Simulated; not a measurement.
# Ga2Ba2Ge2H2P, a composed functional: a self-consistent calculation at fixed positions

Program: an electronic-structure code (development build), plane waves with its own PAW datasets. The cell is a crystal's, with a point defect. It was generated, and needn't be a real material.

## Input

Lengths are in Å, energies in eV and positions fractional. Keys for the starting density, mixing and convergence are left out.

```yaml
crystal:
  lattice:
    - [2.235535, 3.865326, -5.453519]
    - [-2.322718, 3.939055, 0.016827]
    - [2.226761, 3.907049, 5.479886]
  atoms:
    - { symbol: Ga, position: [0.061196, 0.668892, 0.613931] }
    - { symbol: Ga, position: [0.55173, 0.671286, 0.113675] }
    - { symbol: Ba, position: [0.002953, 0.991988, 0.004758] }
    - { symbol: Ba, position: [0.499148, 0.011776, 0.496812] }
    - { symbol: Ge, position: [0.450064, 0.328406, 0.888049] }
    - { symbol: Ge, position: [0.940365, 0.316922, 0.389407] }
    - { symbol: H, position: [0.391355, 0.675447, 0.267975] }
    - { symbol: H, position: [0.894982, 0.658951, 0.779881] }
    - { symbol: P, position: [0.351631, 0.990925, 0.838807] }
kpoints:
  mp_grid: { grid: [3, 5, 3], shift: [0.5, 0.5, 0.0] }
magnetization:
  spin_polarized: false
scf:
  occupations: { method: cold, width: 0.0225 }
  lower_state_search: "off"
hamiltonian:
  pseudopotentials: { kind: paw }
  xc: { exchange: r2scan, correlation: pbe }
total_charge: -2
basis:
  ecutwfc: 500
```

## Result

- Free energy: -28885.5677 eV per cell, -3209.5075 eV per atom (its zero depends on the PAW datasets)
- Energy extrapolated to zero smearing: -28885.5677 eV per cell
- Valence electrons: 83
- k-points at the start of the run: 23
- Spin: not polarised

Electrons near each atom are the smooth valence density's integral over a sphere (radii in Å: Ga 1.40, Ba 1.40, Ge 1.40, H 0.66, P 1.39). The spheres may overlap, only waves up to 11 Å⁻¹ are summed, and the values aren't ionic charges.

| Atom | Electrons |
|---|---|
| Ga 1 | 12.10 |
| Ga 2 | 12.74 |
| Ba 3 | 7.48 |
| Ba 4 | 7.51 |
| Ge 5 | 13.56 |
| Ge 6 | 12.96 |
| H 7 | 0.70 |
| H 8 | 0.68 |
| P 9 | 5.77 |

Long-wave Fourier components of the smooth valence density, as its integral over the cell times exp(-iG·r), in electrons:

| h k l | d, Å | Re | Im |
|---|---|---|---|
| 0 0 1 | 6.353 | 2.13 | 3.20 |
| 1 0 0 | 6.338 | -2.93 | -3.39 |
| 1 0 -1 | 5.467 | -33.4 | -0.36 |
| 0 1 1 | 4.229 | 0.92 | 2.94 |
| 1 1 0 | 4.207 | 0.38 | -2.27 |
| 0 1 0 | 3.976 | -7.49 | -0.40 |
| 1 1 1 | 3.912 | -12.8 | -3.13 |
| 1 0 1 | 3.896 | -10.8 | -2.55 |
| 1 0 -2 | 3.304 | 0.23 | 2.30 |
| 2 0 -1 | 3.298 | 1.43 | 1.48 |
| 1 -1 -1 | 3.223 | 8.74 | -1.59 |
| 1 1 -1 | 3.207 | 34.6 | 2.93 |
| 0 1 2 | 3.193 | 38.1 | -0.29 |
| 0 0 2 | 3.176 | 11.1 | 3.53 |

This state isn't known to be the ground state.
